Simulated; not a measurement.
# N8Zn4Ge4P2Cd2Cu2F8, r2SCAN: a self-consistent calculation at fixed positions

Program: an electronic-structure code (development build), plane waves with its own PAW datasets. The cell is a stack of two films. It was generated, and needn't be a real material.

## Input

Lengths are in Å, energies in eV and positions fractional. Keys for the starting density, mixing and convergence are left out.

```yaml
crystal:
  lattice:
    - [5.907551, -0.004245, -0.00112]
    - [0.004352, -6.045239, -0.002071]
    - [-0.001917, 0.003459, 10.101771]
  atoms:
    - { symbol: "N", position: [0.681359, 0.84395, 0.09223] }
    - { symbol: "N", position: [0.424006, 0.714733, 0.319858] }
    - { symbol: "N", position: [0.118248, 0.243797, 0.308574] }
    - { symbol: "N", position: [0.942919, 0.345403, 0.087147] }
    - { symbol: Zn, position: [0.186604, 0.846, 0.38431] }
    - { symbol: Zn, position: [0.932195, 0.685158, 0.155151] }
    - { symbol: Zn, position: [0.690188, 0.196858, 0.144638] }
    - { symbol: Zn, position: [0.421498, 0.411262, 0.389265] }
    - { symbol: Ge, position: [0.676386, 0.877849, 0.386726] }
    - { symbol: Ge, position: [0.424949, 0.714401, 0.136667] }
    - { symbol: Ge, position: [0.182971, 0.215994, 0.134155] }
    - { symbol: Ge, position: [0.874349, 0.377191, 0.379089] }
    - { symbol: "N", position: [0.157437, 0.85613, 0.076337] }
    - { symbol: "N", position: [0.893181, 0.699813, 0.31133] }
    - { symbol: "N", position: [0.658907, 0.170105, 0.31417] }
    - { symbol: "N", position: [0.380866, 0.388501, 0.063536] }
    - { symbol: P, position: [0.235017, 0.987947, 0.746805] }
    - { symbol: P, position: [0.615457, 0.535472, 0.597936] }
    - { symbol: Cd, position: [0.763958, 0.247561, 0.945306] }
    - { symbol: Cd, position: [0.79361, 0.745206, 0.936516] }
    - { symbol: Cu, position: [0.754987, 0.008314, 0.58237] }
    - { symbol: Cu, position: [0.211984, 0.535128, 0.768538] }
    - { symbol: F, position: [0.568164, 0.047025, 0.828024] }
    - { symbol: F, position: [0.355219, 0.48726, 0.535472] }
    - { symbol: F, position: [0.664492, 0.523643, 0.779001] }
    - { symbol: F, position: [0.322983, 0.982431, 0.543199] }
    - { symbol: F, position: [0.102788, 0.227324, 0.80612] }
    - { symbol: F, position: [0.797787, 0.715717, 0.524229] }
    - { symbol: F, position: [0.817557, 0.303399, 0.530639] }
    - { symbol: F, position: [0.11453, 0.79844, 0.81416] }
kpoints:
  mp_grid: { grid: [3, 3, 2], shift: [0.0, 0.5, 0.5] }
magnetization:
  spin_polarized: false
scf:
  occupations: { method: fermi_dirac }
  lower_state_search: "off"
hamiltonian:
  pseudopotentials: { kind: paw }
  xc: r2scan
basis:
  ecutwfc: 500
```

## Result

- Free energy: -71357.4193 eV per cell, -2378.5806 eV per atom (its zero depends on the PAW datasets)
- Energy extrapolated to zero smearing: -71357.3111 eV per cell
- Valence electrons: 288
- k-points at the start of the run: 9
- Spin: not polarised

Electrons near each atom are the smooth valence density's integral over a sphere (radii in Å: N 1.02, Zn 1.40, Ge 1.40, P 1.39, Cd 1.40, Cu 1.40, F 0.96). The spheres may overlap, only waves up to 11 Å⁻¹ are summed, and the values aren't ionic charges.

| Atom | Electrons |
|---|---|
| N 1 | 5.31 |
| N 2 | 5.26 |
| N 3 | 5.08 |
| N 4 | 5.35 |
| Zn 5 | 11.99 |
| Zn 6 | 13.32 |
| Zn 7 | 12.90 |
| Zn 8 | 12.94 |
| Ge 9 | 14.34 |
| Ge 10 | 14.09 |
| Ge 11 | 14.65 |
| Ge 12 | 14.81 |
| N 13 | 4.88 |
| N 14 | 5.29 |
| N 15 | 5.16 |
| N 16 | 4.93 |
| P 17 | 6.38 |
| P 18 | 6.21 |
| Cd 19 | 19.40 |
| Cd 20 | 19.26 |
| Cu 21 | 18.95 |
| Cu 22 | 18.80 |
| F 23 | 6.72 |
| F 24 | 7.02 |
| F 25 | 6.76 |
| F 26 | 6.73 |
| F 27 | 6.79 |
| F 28 | 6.97 |
| F 29 | 6.98 |
| F 30 | 7.01 |

Long-wave Fourier components of the smooth valence density, as its integral over the cell times exp(-iG·r), in electrons:

| h k l | d, Å | Re | Im |
|---|---|---|---|
| 0 0 1 | 10.102 | 4.32 | -19.5 |
| 0 1 0 | 6.045 | -4.97 | 6.85 |
| 1 0 0 | 5.907 | 6.62 | 37.8 |
| 0 1 -1 | 5.189 | -6.50 | -1.55 |
| 0 1 1 | 5.186 | -8.23 | -6.18 |
| 1 0 -1 | 5.100 | 10.7 | -1.06 |
| 1 0 1 | 5.099 | 14.6 | 7.12 |
| 0 0 2 | 5.051 | 12.6 | 13.4 |
| 1 1 0 | 4.228 | 3.27 | 18.9 |
| 1 -1 0 | 4.222 | -10.0 | 25.2 |
| 1 1 -1 | 3.901 | 13.1 | -7.08 |
| 1 1 1 | 3.899 | -24.0 | -2.29 |
| 1 -1 1 | 3.896 | -7.49 | -11.2 |
| 1 -1 -1 | 3.895 | 4.36 | -8.96 |

This state isn't known to be the ground state.
